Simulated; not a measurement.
# Li4Se2, PBE: a self-consistent calculation at fixed positions

Program: an electronic-structure code (development build), plane waves with its own PAW datasets. The cell is strained, with displaced atoms. It was generated, and needn't be a real material.

## Input

Lengths are in Å, energies in eV and positions fractional. Keys for the starting density, mixing and convergence are left out.

```yaml
crystal:
  lattice:
    - [-5.833063, 2.969758, 2.888248]
    - [2.91881, 0.014487, 2.878318]
    - [2.886914, 2.864139, 0.046384]
  atoms:
    - { symbol: Li, position: [0.131509, 0.332353, 0.437087] }
    - { symbol: Li, position: [0.639291, 0.956548, 0.870403] }
    - { symbol: Li, position: [0.374455, 0.089858, 0.156137] }
    - { symbol: Li, position: [0.85053, 0.572376, 0.698999] }
    - { symbol: Se, position: [0.013726, 0.031837, 0.97578] }
    - { symbol: Se, position: [0.495234, 0.427792, 0.559768] }
kpoints:
  mp_grid: { grid: [3, 5, 5], shift: [0.5, 0.5, 0.0] }
magnetization:
  spin_polarized: false
scf:
  occupations: { method: fermi_dirac }
  lower_state_search: "off"
hamiltonian:
  pseudopotentials: { kind: paw }
  xc: pbe
basis:
  ecutwfc: 420
```

## Result

- Free energy: -11763.4192 eV per cell, -1960.5699 eV per atom (its zero depends on the PAW datasets)
- Energy extrapolated to zero smearing: -11763.4192 eV per cell
- Valence electrons: 44
- k-points at the start of the run: 38
- Spin: not polarised

Electrons near each atom are the smooth valence density's integral over a sphere (radii in Å: Li 1.40, Se 1.40). The spheres may overlap, only waves up to 11 Å⁻¹ are summed, and the values aren't ionic charges.

| Atom | Electrons |
|---|---|
| Li 1 | 3.17 |
| Li 2 | 3.22 |
| Li 3 | 3.04 |
| Li 4 | 2.97 |
| Se 5 | 15.22 |
| Se 6 | 15.26 |

Long-wave Fourier components of the smooth valence density, as its integral over the cell times exp(-iG·r), in electrons:

| h k l | d, Å | Re | Im |
|---|---|---|---|
| 1 0 0 | 6.749 | -0.23 | -1.39 |
| 1 -1 -1 | 3.501 | -0.90 | -0.04 |
| 0 1 0 | 3.453 | 1.79 | -9.08 |
| 0 0 1 | 3.440 | 0.70 | 7.17 |
| 2 0 0 | 3.374 | 22.3 | -1.39 |
| 0 1 1 | 3.354 | 24.4 | 0.15 |
| 1 -1 0 | 3.330 | 21.3 | -3.71 |
| 1 0 -1 | 3.282 | 23.0 | 2.09 |
| 2 -1 -1 | 2.909 | 14.3 | -2.93 |
| 1 0 1 | 2.886 | 13.7 | -1.14 |
| 1 1 0 | 2.868 | 13.0 | 1.32 |
| 1 1 1 | 2.671 | -0.37 | -1.76 |
| 2 -1 0 | 2.669 | 1.90 | 3.57 |
| 2 0 -1 | 2.625 | 0.00 | -5.82 |

This state isn't known to be the ground state.
